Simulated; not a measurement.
# Ru6B4Ce2, r2SCAN +U: a self-consistent calculation at fixed positions

Program: an electronic-structure code (development build), plane waves with its own PAW datasets. The cell is a known structure type with other elements put in, at an estimated volume. It was generated, and needn't be a real material.

## Input

Lengths are in Å, energies in eV and positions fractional. Keys for the starting density, mixing and convergence are left out.

```yaml
crystal:
  lattice:
    - [5.55672034, 0.0, 3.12882938]
    - [-2.77835966, 4.81226223, 0.0]
    - [5.55672034, 0.0, -3.12882938]
  atoms:
    - { symbol: Ru, position: [0.25, 0.5, 0.75], spin: 2.0 }
    - { symbol: Ru, position: [0.75, 0.5, 0.25], spin: 2.0 }
    - { symbol: Ru, position: [0.0, 0.0, 0.5], spin: 2.0 }
    - { symbol: Ru, position: [0.5, 0.0, 0.0], spin: 2.0 }
    - { symbol: Ru, position: [0.0, 0.5, 0.5], spin: 2.0 }
    - { symbol: Ru, position: [0.5, 0.5, 0.0], spin: 2.0 }
    - { symbol: B, position: [0.16665, 0.6667, 0.16665] }
    - { symbol: B, position: [0.66665, 0.6667, 0.66665] }
    - { symbol: B, position: [0.3333, 0.3333, 0.3333] }
    - { symbol: B, position: [0.8333, 0.3333, 0.8333] }
    - { symbol: Ce, position: [0.0, 0.0, 0.0], spin: 1.0 }
    - { symbol: Ce, position: [0.5, 0.0, 0.5], spin: 1.0 }
kpoints:
  mp_grid: { grid: [4, 4, 4], shift: [0.5, 0.0, 0.5] }
magnetization:
  spin_polarized: true
scf:
  occupations: { method: fermi_dirac }
hamiltonian:
  pseudopotentials: { kind: paw }
  xc: r2scan
  hubbard:
    projectors: all-electron-ortho-atomic
    sites: [{ species: Ce, l: f, u_eff: 4.04 }]
basis:
  ecutwfc: 500
```

## Result

- Free energy: -49154.1897 eV per cell, -4096.1825 eV per atom (its zero depends on the PAW datasets)
- Energy extrapolated to zero smearing: -49154.0361 eV per cell
- Valence electrons: 132
- k-points at the start of the run: 32 (the crystal's symmetry wasn't imposed)
- Spin: collinear
- Total spin moment of the cell: about 1.5 μB

Electrons near each atom are the smooth valence density's integral over a sphere (radii in Å: Ru 1.40, B 1.15, Ce 1.40). The spheres may overlap, only waves up to 11 Å⁻¹ are summed, and the values aren't ionic charges. The spin moments are the program's own, from other spheres that don't overlap.

| Atom | Electrons | Spin moment, μB |
|---|---|---|
| Ru 1 | 15.42 | -0.10 |
| Ru 2 | 15.42 | -0.10 |
| Ru 3 | 15.42 | -0.07 |
| Ru 4 | 15.42 | -0.13 |
| Ru 5 | 15.42 | -0.13 |
| Ru 6 | 15.42 | -0.07 |
| B 7 | 2.99 | 0.01 |
| B 8 | 2.99 | 0.01 |
| B 9 | 2.99 | 0.01 |
| B 10 | 2.99 | 0.01 |
| Ce 11 | 9.41 | 1.01 |
| Ce 12 | 9.41 | 1.01 |

Long-wave Fourier components of the smooth valence density, as its integral over the cell times exp(-iG·r), in electrons:

| h k l | d, Å | Re | Im |
|---|---|---|---|
| 0 1 0 | 4.812 | -14.4 | 0.00 |
| 1 0 1 | 4.812 | -14.4 | 0.00 |
| 1 -1 1 | 4.812 | -14.4 | 0.00 |
| 1 0 -1 | 3.129 | -44.6 | 0.00 |
| 1 1 1 | 2.778 | -5.61 | 0.00 |
| 1 -2 1 | 2.778 | -5.62 | 0.00 |
| 2 -1 2 | 2.778 | -5.61 | 0.00 |
| 1 1 -1 | 2.623 | 21.7 | 0.00 |
| 1 -1 -1 | 2.623 | 21.7 | 0.00 |
| 0 0 2 | 2.623 | 21.7 | 0.00 |
| 2 0 0 | 2.623 | 21.7 | 0.00 |
| 0 1 -2 | 2.623 | 21.7 | 0.00 |
| 2 -1 0 | 2.623 | 21.7 | 0.00 |
| 0 2 0 | 2.406 | 49.2 | 0.00 |

This state isn't known to be the ground state. An open f shell has many self-consistent states, and a run often ends in a higher one.
